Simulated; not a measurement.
# Ru2Al2, r2SCANh: a self-consistent calculation at fixed positions

Program: an electronic-structure code (development build), plane waves with its own PAW datasets. The cell is strained, with displaced atoms. It was generated, and needn't be a real material.

## Input

Lengths are in Å, energies in eV and positions fractional. Keys for the starting density, mixing and convergence are left out.

```yaml
crystal:
  lattice:
    - [2.99895, -0.000271, -3.01156]
    - [0.002298, 2.974985, 0.00257]
    - [2.987735, 0.004868, 3.000345]
  atoms:
    - { symbol: Ru, position: [0.99921, 0.502342, 0.503539] }
    - { symbol: Ru, position: [0.487404, 0.516378, 0.006784] }
    - { symbol: Al, position: [0.998827, 0.992692, 0.003579] }
    - { symbol: Al, position: [0.490833, 0.009426, 0.506316] }
kpoints:
  mp_grid: { grid: [3, 4, 3], shift: [0, 0, 0] }
magnetization:
  spin_polarized: false
scf:
  occupations: { method: fermi_dirac }
hamiltonian:
  pseudopotentials: { kind: paw }
  xc: r2scanh
basis:
  ecutwfc: 500
```

## Result

The hybrid ran on the mesh above. Its free energy and density were then corrected to a 4×6×4 mesh, by adding the change that an r2SCAN run showed between the two meshes.

- Free energy: -12863.7710 eV per cell, -3215.9427 eV per atom (its zero depends on the PAW datasets)
- Valence electrons: 38
- k-points at the start of the run: 19
- Spin: not polarised

Electrons near each atom are the smooth valence density's integral over a sphere (radii in Å: Ru 1.40, Al 1.40). The spheres may overlap, only waves up to 11 Å⁻¹ are summed, and the values aren't ionic charges.

| Atom | Electrons |
|---|---|
| Ru 1 | 15.42 |
| Ru 2 | 15.42 |
| Al 3 | 2.65 |
| Al 4 | 2.65 |

Long-wave Fourier components of the smooth valence density, as its integral over the cell times exp(-iG·r), in electrons:

| h k l | d, Å | Re | Im |
|---|---|---|---|
| 1 0 0 | 4.250 | 0.04 | -1.00 |
| 0 0 1 | 4.234 | -0.01 | -0.23 |
| 1 0 -1 | 3.006 | -18.3 | -1.38 |
| 1 0 1 | 2.993 | -18.3 | -0.19 |
| 0 1 0 | 2.975 | -18.2 | 1.14 |
| 1 -1 0 | 2.437 | -0.13 | 1.23 |
| 1 1 0 | 2.437 | 0.00 | -0.10 |
| 0 1 1 | 2.437 | 0.08 | 0.86 |
| 0 1 -1 | 2.432 | 0.01 | 0.54 |
| 2 0 0 | 2.125 | 12.4 | 1.05 |
| 0 0 2 | 2.117 | 12.3 | -0.80 |
| 1 -1 -1 | 2.116 | 12.2 | 1.65 |
| 1 1 -1 | 2.113 | 12.3 | 0.19 |
| 1 1 1 | 2.112 | 12.3 | -0.61 |

This state isn't known to be the ground state.
